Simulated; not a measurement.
# O16Ta4In4F, PBE: a self-consistent calculation at fixed positions

Program: an electronic-structure code (development build), plane waves with its own PAW datasets. The cell is a crystal's, with a point defect. It was generated, and needn't be a real material.

## Input

Lengths are in Å, energies in eV and positions fractional. Keys for the starting density, mixing and convergence are left out.

```yaml
crystal:
  lattice:
    - [5.133416, -0.035415, -5.474038]
    - [0.034242, 5.848583, 0.072604]
    - [4.748151, 0.092694, 5.358916]
  atoms:
    - { symbol: O, position: [0.321354, 0.112568, 0.928852] }
    - { symbol: O, position: [0.81757, 0.114042, 0.428339] }
    - { symbol: O, position: [0.431051, 0.112293, 0.33339] }
    - { symbol: O, position: [0.937795, 0.125026, 0.838121] }
    - { symbol: O, position: [0.175544, 0.88866, 0.579956] }
    - { symbol: O, position: [0.685891, 0.883211, 0.073534] }
    - { symbol: O, position: [0.077471, 0.883646, 0.168531] }
    - { symbol: O, position: [0.569553, 0.884468, 0.671971] }
    - { symbol: O, position: [0.101429, 0.397361, 0.176014] }
    - { symbol: O, position: [0.609318, 0.399602, 0.6793] }
    - { symbol: O, position: [0.139085, 0.399214, 0.578193] }
    - { symbol: O, position: [0.635912, 0.39546, 0.063679] }
    - { symbol: O, position: [0.394046, 0.597101, 0.321356] }
    - { symbol: O, position: [0.884264, 0.604272, 0.831213] }
    - { symbol: O, position: [0.364172, 0.605266, 0.929906] }
    - { symbol: O, position: [0.858202, 0.612481, 0.426025] }
    - { symbol: Ta, position: [0.125291, 0.660748, 0.372207] }
    - { symbol: Ta, position: [0.626566, 0.676999, 0.864436] }
    - { symbol: Ta, position: [0.382221, 0.327385, 0.122805] }
    - { symbol: Ta, position: [0.877844, 0.322388, 0.618884] }
    - { symbol: In, position: [0.376905, 0.172555, 0.628745] }
    - { symbol: In, position: [0.878212, 0.179021, 0.125394] }
    - { symbol: In, position: [0.122002, 0.813593, 0.876836] }
    - { symbol: In, position: [0.628754, 0.821908, 0.376855] }
    - { symbol: F, position: [0.085445, 0.392436, 0.954205] }
kpoints:
  mp_grid: { grid: [3, 3, 3], shift: [0.5, 0.0, 0.5] }
magnetization:
  spin_polarized: false
scf:
  occupations: { method: gaussian, width: 0.1869 }
  lower_state_search: "off"
hamiltonian:
  pseudopotentials: { kind: paw }
  xc: pbe
basis:
  ecutwfc: 420
```

## Result

- Free energy: -72016.4714 eV per cell, -2880.6589 eV per atom (its zero depends on the PAW datasets)
- Energy extrapolated to zero smearing: -72016.4302 eV per cell
- Valence electrons: 207
- k-points at the start of the run: 14
- Spin: not polarised

Electrons near each atom are the smooth valence density's integral over a sphere (radii in Å: O 0.95, Ta 1.40, In 1.40, F 0.96). The spheres may overlap, only waves up to 11 Å⁻¹ are summed, and the values aren't ionic charges.

| Atom | Electrons |
|---|---|
| O 1 | 5.72 |
| O 2 | 5.75 |
| O 3 | 5.71 |
| O 4 | 5.72 |
| O 5 | 5.67 |
| O 6 | 5.69 |
| O 7 | 5.71 |
| O 8 | 5.79 |
| O 9 | 5.75 |
| O 10 | 5.70 |
| O 11 | 5.72 |
| O 12 | 5.72 |
| O 13 | 5.70 |
| O 14 | 5.73 |
| O 15 | 5.73 |
| O 16 | 5.72 |
| Ta 17 | 11.44 |
| Ta 18 | 11.75 |
| Ta 19 | 11.55 |
| Ta 20 | 11.55 |
| In 21 | 11.40 |
| In 22 | 11.44 |
| In 23 | 11.42 |
| In 24 | 11.42 |
| F 25 | 6.75 |

Long-wave Fourier components of the smooth valence density, as its integral over the cell times exp(-iG·r), in electrons:

| h k l | d, Å | Re | Im |
|---|---|---|---|
| 1 0 0 | 7.472 | 5.82 | -2.55 |
| 0 0 1 | 7.128 | 7.12 | 2.74 |
| 0 1 0 | 5.847 | -7.94 | -3.79 |
| 1 0 -1 | 5.413 | 5.02 | -4.59 |
| 1 0 1 | 4.935 | 0.94 | -3.02 |
| 1 -1 0 | 4.621 | -2.06 | 6.06 |
| 1 1 0 | 4.588 | -7.08 | -0.80 |
| 0 1 1 | 4.578 | -4.30 | -4.69 |
| 0 1 -1 | 4.465 | -5.76 | -2.62 |
| 1 -1 -1 | 4.022 | 2.40 | 4.10 |
| 1 1 -1 | 3.924 | -8.21 | 1.57 |
| 1 1 1 | 3.795 | 34.8 | -2.86 |
| 1 -1 1 | 3.748 | 34.3 | 3.94 |
| 2 0 0 | 3.736 | 4.94 | -5.60 |

This state isn't known to be the ground state.
